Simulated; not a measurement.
# Ge2I4, PBE: a self-consistent calculation at fixed positions

Program: an electronic-structure code (development build), plane waves with its own PAW datasets. The cell is strained, with displaced atoms. It was generated, and needn't be a real material.

## Input

Lengths are in Å, energies in eV and positions fractional. Keys for the starting density, mixing and convergence are left out.

```yaml
crystal:
  lattice:
    - [5.818951, 3.541879, 0.090742]
    - [-1.957063, 3.572039, -0.008335]
    - [2.012389, 3.588158, 6.495392]
  atoms:
    - { symbol: Ge, position: [0.948771, 0.024839, 0.048468] }
    - { symbol: Ge, position: [0.484119, 0.578771, 0.992095] }
    - { symbol: I, position: [0.062689, 0.35057, 0.252059] }
    - { symbol: I, position: [0.481649, 0.891726, 0.271721] }
    - { symbol: I, position: [0.490751, 0.12851, 0.742162] }
    - { symbol: I, position: [0.956438, 0.615903, 0.799053] }
kpoints:
  mp_grid: { grid: [3, 5, 3], shift: [0.0, 0.0, 0.0] }
magnetization:
  spin_polarized: false
scf:
  occupations: { method: tetrahedron }
  lower_state_search: "off"
hamiltonian:
  pseudopotentials: { kind: paw }
  xc: pbe
basis:
  ecutwfc: 420
```

## Result

- Free energy: -38641.4102 eV per cell, -6440.2350 eV per atom (its zero depends on the PAW datasets)
- Valence electrons: 96
- k-points at the start of the run: 23
- Spin: not polarised

Electrons near each atom are the smooth valence density's integral over a sphere (radii in Å: Ge 1.40, I 1.40). The spheres may overlap, only waves up to 11 Å⁻¹ are summed, and the values aren't ionic charges.

| Atom | Electrons |
|---|---|
| Ge 1 | 12.77 |
| Ge 2 | 12.93 |
| I 3 | 15.20 |
| I 4 | 15.13 |
| I 5 | 15.19 |
| I 6 | 15.18 |

Long-wave Fourier components of the smooth valence density, as its integral over the cell times exp(-iG·r), in electrons:

| h k l | d, Å | Re | Im |
|---|---|---|---|
| 0 0 1 | 6.452 | 26.2 | -3.73 |
| 1 0 1 | 6.086 | -3.29 | -0.36 |
| 1 0 0 | 5.953 | -2.14 | -1.50 |
| 0 1 0 | 3.886 | 2.73 | 0.60 |
| 0 1 1 | 3.875 | -5.60 | -0.59 |
| 1 0 2 | 3.681 | 1.19 | 3.63 |
| 1 0 -1 | 3.592 | 11.5 | 7.06 |
| 1 1 1 | 3.564 | -8.07 | -3.06 |
| 1 -1 0 | 3.424 | -7.76 | 9.29 |
| 2 0 1 | 3.402 | 8.15 | 8.78 |
| 0 0 2 | 3.226 | -22.3 | 3.57 |
| 1 1 2 | 3.133 | 49.9 | -12.1 |
| 1 1 0 | 3.107 | -14.5 | -3.32 |
| 1 -1 1 | 3.047 | 48.6 | 3.30 |

This state isn't known to be the ground state.
